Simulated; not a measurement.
# Ca2Ni2N4, a composed functional: a self-consistent calculation at fixed positions

Program: an electronic-structure code (development build), plane waves with its own PAW datasets. The cell is a known structure type with other elements put in, at an estimated volume. It was generated, and needn't be a real material.

## Input

Lengths are in Å, energies in eV and positions fractional. Keys for the starting density, mixing and convergence are left out.

```yaml
crystal:
  lattice:
    - [3.813634, 0.0, 0.0]
    - [0.0, 3.50032801, 0.0]
    - [0.0, 0.0, 7.30669675]
  atoms:
    - { symbol: Ca, position: [0.25, 0.75, 0.849] }
    - { symbol: Ca, position: [0.75, 0.25, 0.151] }
    - { symbol: Ni, position: [0.25, 0.75, 0.414] }
    - { symbol: Ni, position: [0.75, 0.25, 0.586] }
    - { symbol: "N", position: [0.25, 0.25, 0.5255] }
    - { symbol: "N", position: [0.75, 0.75, 0.4745] }
    - { symbol: "N", position: [0.25, 0.75, 0.1632] }
    - { symbol: "N", position: [0.75, 0.25, 0.8368] }
kpoints:
  mp_grid: { grid: [3, 4, 2], shift: [0, 0, 0] }
magnetization:
  spin_polarized: false
scf:
  occupations: { method: fermi_dirac, width: 0.0869 }
hamiltonian:
  pseudopotentials: { kind: paw }
  xc:
    exchange: pbe
    correlation: pbe
    exx: { coeff: 0.128, omega: 0.122 }
basis:
  ecutwfc: 420
```

## Result

The hybrid ran on the mesh above. Its free energy and density were then corrected to a 5×5×3 mesh, by adding the change that a PBE run showed between the two meshes.

- Free energy: -16846.7112 eV per cell, -2105.8389 eV per atom (its zero depends on the PAW datasets)
- Valence electrons: 76
- k-points at the start of the run: 12
- Spin: not polarised

Electrons near each atom are the smooth valence density's integral over a sphere (radii in Å: Ca 1.40, Ni 1.38, N 1.02). The spheres may overlap, only waves up to 11 Å⁻¹ are summed, and the values aren't ionic charges.

| Atom | Electrons |
|---|---|
| Ca 1 | 8.59 |
| Ca 2 | 8.59 |
| Ni 3 | 18.67 |
| Ni 4 | 18.67 |
| N 5 | 4.82 |
| N 6 | 4.82 |
| N 7 | 4.77 |
| N 8 | 4.77 |

Long-wave Fourier components of the smooth valence density, as its integral over the cell times exp(-iG·r), in electrons:

| h k l | d, Å | Re | Im |
|---|---|---|---|
| 0 0 1 | 7.307 | -23.1 | 0.00 |
| 0 0 2 | 3.653 | 13.2 | 0.00 |
| 1 0 1 | 3.381 | -9.90 | 0.00 |
| 1 0 -1 | 3.381 | 9.90 | 0.00 |
| 0 1 1 | 3.157 | 12.0 | 0.00 |
| 0 1 -1 | 3.157 | -12.0 | 0.00 |
| 1 0 2 | 2.638 | 24.5 | 0.00 |
| 1 0 -2 | 2.638 | -24.5 | 0.00 |
| 1 1 0 | 2.579 | 34.8 | 0.00 |
| 1 -1 0 | 2.579 | -34.8 | 0.00 |
| 0 1 2 | 2.527 | -27.5 | 0.00 |
| 0 1 -2 | 2.527 | 27.5 | 0.00 |
| 0 0 3 | 2.436 | -18.1 | 0.00 |
| 1 1 1 | 2.432 | -6.99 | 0.00 |

This state isn't known to be the ground state.
